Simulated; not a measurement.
# Cu6Si6Sr3, PBEsol: a self-consistent calculation at fixed positions

Program: an electronic-structure code (development build), plane waves with its own PAW datasets. The cell is a slab in vacuum. It was generated, and needn't be a real material.

## Input

Lengths are in Å, energies in eV and positions fractional. Keys for the starting density, mixing and convergence are left out.

```yaml
crystal:
  lattice:
    - [4.192245, 0.0, 0.0]
    - [0.036887, 4.067351, 0.0]
    - [0.0, 0.0, 31.16770049]
  atoms:
    - { symbol: Cu, position: [0.099979, 0.465441, 0.31663247] }
    - { symbol: Cu, position: [0.558514, 0.883018, 0.47699658] }
    - { symbol: Cu, position: [0.021914, 0.432147, 0.65209866] }
    - { symbol: Cu, position: [0.554628, 0.885979, 0.31214173] }
    - { symbol: Cu, position: [0.099253, 0.436931, 0.47787226] }
    - { symbol: Cu, position: [0.585743, 0.973735, 0.64864111] }
    - { symbol: Si, position: [0.530187, 0.486997, 0.27271823] }
    - { symbol: Si, position: [0.090582, 0.98384, 0.44226431] }
    - { symbol: Si, position: [0.552159, 0.437944, 0.61667955] }
    - { symbol: Si, position: [0.103434, 0.89814, 0.35732977] }
    - { symbol: Si, position: [0.557304, 0.416844, 0.5307388] }
    - { symbol: Si, position: [0.041399, 0.929435, 0.69707597] }
    - { symbol: Sr, position: [0.548253, 0.473948, 0.403699] }
    - { symbol: Sr, position: [0.055718, 0.93052, 0.56432851] }
    - { symbol: Sr, position: [0.480399, 0.435861, 0.72728177] }
kpoints:
  mp_grid: { grid: [4, 5, 1], shift: [0.5, 0.0, 0.0] }
magnetization:
  spin_polarized: false
scf:
  occupations: { method: fermi_dirac }
  lower_state_search: "off"
hamiltonian:
  pseudopotentials: { kind: paw }
  xc: pbesol
efield:
  axis: 3
  dipole_correction: true
basis:
  ecutwfc: 420
```

## Result

- Free energy: -53738.2640 eV per cell, -3582.5509 eV per atom (its zero depends on the PAW datasets)
- Energy extrapolated to zero smearing: -53738.1477 eV per cell
- Valence electrons: 168
- k-points at the start of the run: 10
- Spin: not polarised

Electrons near each atom are the smooth valence density's integral over a sphere (radii in Å: Cu 1.40, Si 1.40, Sr 1.40). The spheres may overlap, only waves up to 11 Å⁻¹ are summed, and the values aren't ionic charges.

| Atom | Electrons |
|---|---|
| Cu 1 | 18.75 |
| Cu 2 | 18.69 |
| Cu 3 | 18.81 |
| Cu 4 | 18.79 |
| Cu 5 | 18.78 |
| Cu 6 | 18.85 |
| Si 7 | 3.33 |
| Si 8 | 3.63 |
| Si 9 | 3.60 |
| Si 10 | 3.46 |
| Si 11 | 3.22 |
| Si 12 | 3.32 |
| Sr 13 | 8.18 |
| Sr 14 | 8.08 |
| Sr 15 | 8.13 |

Long-wave Fourier components of the smooth valence density, as its integral over the cell times exp(-iG·r), in electrons:

| h k l | d, Å | Re | Im |
|---|---|---|---|
| 0 0 1 | 31.168 | -108 | -2.68 |
| 0 0 2 | 15.584 | -1.52 | 1.00 |
| 0 0 3 | 10.389 | 44.3 | 1.60 |
| 0 0 4 | 7.792 | 0.24 | 7.13 |
| 0 0 5 | 6.234 | -55.7 | -32.2 |
| 0 0 6 | 5.195 | 59.5 | 53.9 |
| 0 0 7 | 4.452 | -22.4 | -42.6 |
| 1 0 0 | 4.192 | -8.70 | -3.93 |
| 1 0 1 | 4.155 | -5.28 | 7.49 |
| 1 0 -1 | 4.155 | 9.68 | -1.32 |
| 0 1 0 | 4.067 | -11.5 | 7.38 |
| 1 0 2 | 4.048 | 14.8 | -10.6 |
| 1 0 -2 | 4.048 | -3.12 | 5.55 |
| 0 1 1 | 4.033 | 16.5 | -1.22 |

This state isn't known to be the ground state.
